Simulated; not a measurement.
# Br4Be2Cl, r2SCAN: a self-consistent calculation at fixed positions

Program: an electronic-structure code (development build), plane waves with its own PAW datasets. The cell is a crystal's, with a point defect. It was generated, and needn't be a real material.

## Input

Lengths are in Å, energies in eV and positions fractional. Keys for the starting density, mixing and convergence are left out.

```yaml
crystal:
  lattice:
    - [0.11563, -0.038291, 5.805638]
    - [6.064963, 0.045549, 0.116173]
    - [3.017217, 5.752816, -2.880672]
  atoms:
    - { symbol: Br, position: [0.137489, 0.1262, 0.193538] }
    - { symbol: Br, position: [0.863393, 0.912468, 0.801544] }
    - { symbol: Br, position: [0.400014, 0.290361, 0.824381] }
    - { symbol: Br, position: [0.638486, 0.723847, 0.232364] }
    - { symbol: Be, position: [0.253879, 0.993975, 0.984331] }
    - { symbol: Be, position: [0.792619, 0.981535, 0.006643] }
    - { symbol: Cl, position: [0.139838, 0.533139, 0.178916] }
kpoints:
  mp_grid: { grid: [4, 4, 3], shift: [0.5, 0.5, 0.0] }
magnetization:
  spin_polarized: false
scf:
  occupations: { method: fermi_dirac }
  lower_state_search: "off"
hamiltonian:
  pseudopotentials: { kind: paw }
  xc: r2scan
basis:
  ecutwfc: 500
```

## Result

- Free energy: -12444.6247 eV per cell, -1777.8035 eV per atom (its zero depends on the PAW datasets)
- Energy extrapolated to zero smearing: -12444.5692 eV per cell
- Valence electrons: 39
- k-points at the start of the run: 24
- Spin: not polarised

Electrons near each atom are the smooth valence density's integral over a sphere (radii in Å: Br 1.40, Be 1.31, Cl 1.28). The spheres may overlap, only waves up to 11 Å⁻¹ are summed, and the values aren't ionic charges.

| Atom | Electrons |
|---|---|
| Br 1 | 6.16 |
| Br 2 | 6.34 |
| Br 3 | 6.20 |
| Br 4 | 6.19 |
| Be 5 | 2.08 |
| Be 6 | 2.40 |
| Cl 7 | 6.24 |

Long-wave Fourier components of the smooth valence density, as its integral over the cell times exp(-iG·r), in electrons:

| h k l | d, Å | Re | Im |
|---|---|---|---|
| 0 0 1 | 5.710 | 11.7 | -5.75 |
| 0 1 1 | 5.388 | 6.89 | 4.03 |
| 0 1 0 | 5.320 | 2.80 | 0.41 |
| 1 0 -1 | 5.201 | 6.13 | 0.68 |
| 1 0 0 | 5.145 | 2.88 | -3.38 |
| 1 1 0 | 4.276 | -6.43 | 5.21 |
| 1 -1 -1 | 4.111 | -2.53 | -2.02 |
| 1 1 1 | 3.424 | -10.4 | 6.26 |
| 1 1 -1 | 3.421 | 7.28 | -0.97 |
| 1 -1 -2 | 3.368 | -10.8 | -6.31 |
| 1 -1 0 | 3.305 | 9.04 | 2.83 |
| 0 1 2 | 3.246 | 1.87 | 1.38 |
| 1 0 -2 | 3.202 | 2.05 | 3.95 |
| 0 1 -1 | 3.202 | -2.35 | -4.57 |

This state isn't known to be the ground state.
